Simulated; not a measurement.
# Pd4Ce2In2, PBE +U: a self-consistent calculation at fixed positions

Program: an electronic-structure code (development build), plane waves with its own PAW datasets. The cell matches entry 1528222 of the Crystallography Open Database, at 0.967 times its volume per atom.

## Input

Lengths are in Å, energies in eV and positions fractional. Keys for the starting density, mixing and convergence are left out.

```yaml
crystal:
  lattice:
    - [4.57588492, 0.0, 0.0]
    - [-2.28794246, 3.96282987, 0.0]
    - [0.0, 0.0, 9.09550086]
  atoms:
    - { symbol: Pd, position: [0.3333, 0.6667, 0.5775] }
    - { symbol: Pd, position: [0.6666, 0.3333, 0.0775] }
    - { symbol: Pd, position: [0.3333, 0.6667, 0.9225] }
    - { symbol: Pd, position: [0.6667, 0.3334, 0.4225] }
    - { symbol: Ce, position: [0.3333, 0.6667, 0.25] }
    - { symbol: Ce, position: [0.6666, 0.3333, 0.75] }
    - { symbol: In, position: [0.0, 0.0, 0.0] }
    - { symbol: In, position: [0.0, 0.0, 0.5] }
kpoints:
  mp_grid: { grid: [5, 5, 2], shift: [0.0, 0.0, 0.0] }
magnetization:
  spin_polarized: true
scf:
  occupations: { method: gaussian, width: 0.0208 }
hamiltonian:
  pseudopotentials: { kind: paw }
  xc: pbe
  hubbard:
    projectors: all-electron-ortho-atomic
    sites: [{ species: Ce, l: f, u: 6.87, j: 0.43 }]
basis:
  ecutwfc: 420
```

## Result

- Free energy: -52242.3932 eV per cell, -6530.2991 eV per atom (its zero depends on the PAW datasets)
- Energy extrapolated to zero smearing: -52242.3920 eV per cell
- Valence electrons: 122
- k-points at the start of the run: 26
- Spin: collinear
- Total spin moment of the cell: about 3.0 μB

Electrons near each atom are the smooth valence density's integral over a sphere (radii in Å: Pd 1.40, Ce 1.40, In 1.40). The spheres may overlap, only waves up to 11 Å⁻¹ are summed, and the values aren't ionic charges. The spin moments are the program's own, from other spheres that don't overlap.

| Atom | Electrons | Spin moment, μB |
|---|---|---|
| Pd 1 | 17.41 | 0.05 |
| Pd 2 | 17.41 | 0.05 |
| Pd 3 | 17.41 | 0.06 |
| Pd 4 | 17.41 | 0.06 |
| Ce 5 | 9.36 | 1.05 |
| Ce 6 | 9.36 | 1.05 |
| In 7 | 11.67 | 0.03 |
| In 8 | 11.67 | 0.03 |

Long-wave Fourier components of the smooth valence density, as its integral over the cell times exp(-iG·r), in electrons:

| h k l | d, Å | Re | Im |
|---|---|---|---|
| 0 0 2 | 4.548 | 38.0 | 0.00 |
| 1 0 0 | 3.963 | -16.1 | -0.01 |
| 1 -1 0 | 3.963 | -16.1 | -0.01 |
| 0 1 0 | 3.963 | -16.0 | 0.00 |
| 1 0 1 | 3.633 | 11.1 | 0.00 |
| 1 0 -1 | 3.633 | -11.1 | 0.00 |
| 1 -1 1 | 3.633 | -11.1 | -0.01 |
| 1 -1 -1 | 3.633 | 11.1 | 0.00 |
| 0 1 1 | 3.633 | -11.1 | 0.00 |
| 0 1 -1 | 3.633 | 11.1 | -0.01 |
| 1 0 2 | 2.988 | 6.55 | 0.01 |
| 1 0 -2 | 2.988 | 6.55 | -0.01 |
| 1 -1 2 | 2.988 | 6.55 | 0.01 |
| 1 -1 -2 | 2.988 | 6.55 | -0.01 |

This state isn't known to be the ground state. An open f shell has many self-consistent states, and a run often ends in a higher one.
